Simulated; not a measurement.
# Ba2O6Mn2, a composed functional: a self-consistent calculation at fixed positions

Program: an electronic-structure code (development build), plane waves with its own PAW datasets. The cell matches entry 1524992 of the Crystallography Open Database, at 0.991 times its volume per atom.

## Input

Lengths are in Å, energies in eV and positions fractional. Keys for the starting density, mixing and convergence are left out.

```yaml
crystal:
  lattice:
    - [5.67706528, 0.0, 0.0]
    - [-2.83853264, 4.9164841, 0.0]
    - [0.0, 0.0, 4.79170631]
  atoms:
    - { symbol: Ba, position: [0.3333, 0.6667, 0.75] }
    - { symbol: Ba, position: [0.6666, 0.3333, 0.25] }
    - { symbol: O, position: [0.158, 0.316, 0.25] }
    - { symbol: O, position: [0.842, 0.158, 0.75] }
    - { symbol: O, position: [0.684, 0.842, 0.25] }
    - { symbol: O, position: [0.842, 0.684, 0.75] }
    - { symbol: O, position: [0.158, 0.842, 0.25] }
    - { symbol: O, position: [0.316, 0.158, 0.75] }
    - { symbol: Mn, position: [0.0, 0.0, 0.0] }
    - { symbol: Mn, position: [0.0, 0.0, 0.5] }
kpoints:
  mp_grid: { grid: [4, 4, 4], shift: [0.0, 0.0, 0.5] }
magnetization:
  spin_polarized: true
scf:
  occupations: { method: fermi_dirac }
hamiltonian:
  pseudopotentials: { kind: paw }
  xc: { exchange: { b88: 0.38, pbe: 0.62 }, correlation: pbe }
basis:
  ecutwfc: 420
```

## Result

- Free energy: -23135.2533 eV per cell, -2313.5253 eV per atom (its zero depends on the PAW datasets)
- Energy extrapolated to zero smearing: -23135.2532 eV per cell
- Valence electrons: 86
- k-points at the start of the run: 32 (the crystal's symmetry wasn't imposed)
- Spin: collinear
- Total spin moment of the cell: about 0.0 μB

Electrons near each atom are the smooth valence density's integral over a sphere (radii in Å: Ba 1.40, O 0.95, Mn 1.40). The spheres may overlap, only waves up to 11 Å⁻¹ are summed, and the values aren't ionic charges. The spin moments are the program's own, from other spheres that don't overlap.

| Atom | Electrons | Spin moment, μB |
|---|---|---|
| Ba 1 | 7.37 | 0.00 |
| Ba 2 | 7.37 | 0.00 |
| O 3 | 5.64 | 0.00 |
| O 4 | 5.64 | 0.00 |
| O 5 | 5.64 | 0.00 |
| O 6 | 5.64 | 0.00 |
| O 7 | 5.64 | 0.00 |
| O 8 | 5.64 | 0.00 |
| Mn 9 | 15.61 | -2.26 |
| Mn 10 | 15.61 | 2.26 |

Long-wave Fourier components of the smooth valence density, as its integral over the cell times exp(-iG·r), in electrons:

| h k l | d, Å | Re | Im |
|---|---|---|---|
| 0 1 0 | 4.917 | 26.5 | 0.00 |
| 1 0 0 | 4.917 | 26.5 | 0.00 |
| 1 -1 0 | 4.917 | 26.5 | 0.00 |
| 0 1 1 | 3.432 | -0.07 | 0.00 |
| 0 1 -1 | 3.432 | 0.07 | 0.00 |
| 1 0 1 | 3.432 | 0.07 | 0.00 |
| 1 0 -1 | 3.432 | -0.07 | 0.00 |
| 1 -1 1 | 3.432 | -0.07 | 0.00 |
| 1 -1 -1 | 3.432 | 0.07 | 0.00 |
| 1 1 0 | 2.838 | 17.5 | 0.00 |
| 1 -2 0 | 2.838 | 17.5 | 0.00 |
| 2 -1 0 | 2.838 | 17.5 | 0.00 |
| 0 2 0 | 2.458 | 4.36 | 0.00 |
| 2 0 0 | 2.458 | 4.36 | 0.00 |

This state isn't known to be the ground state.
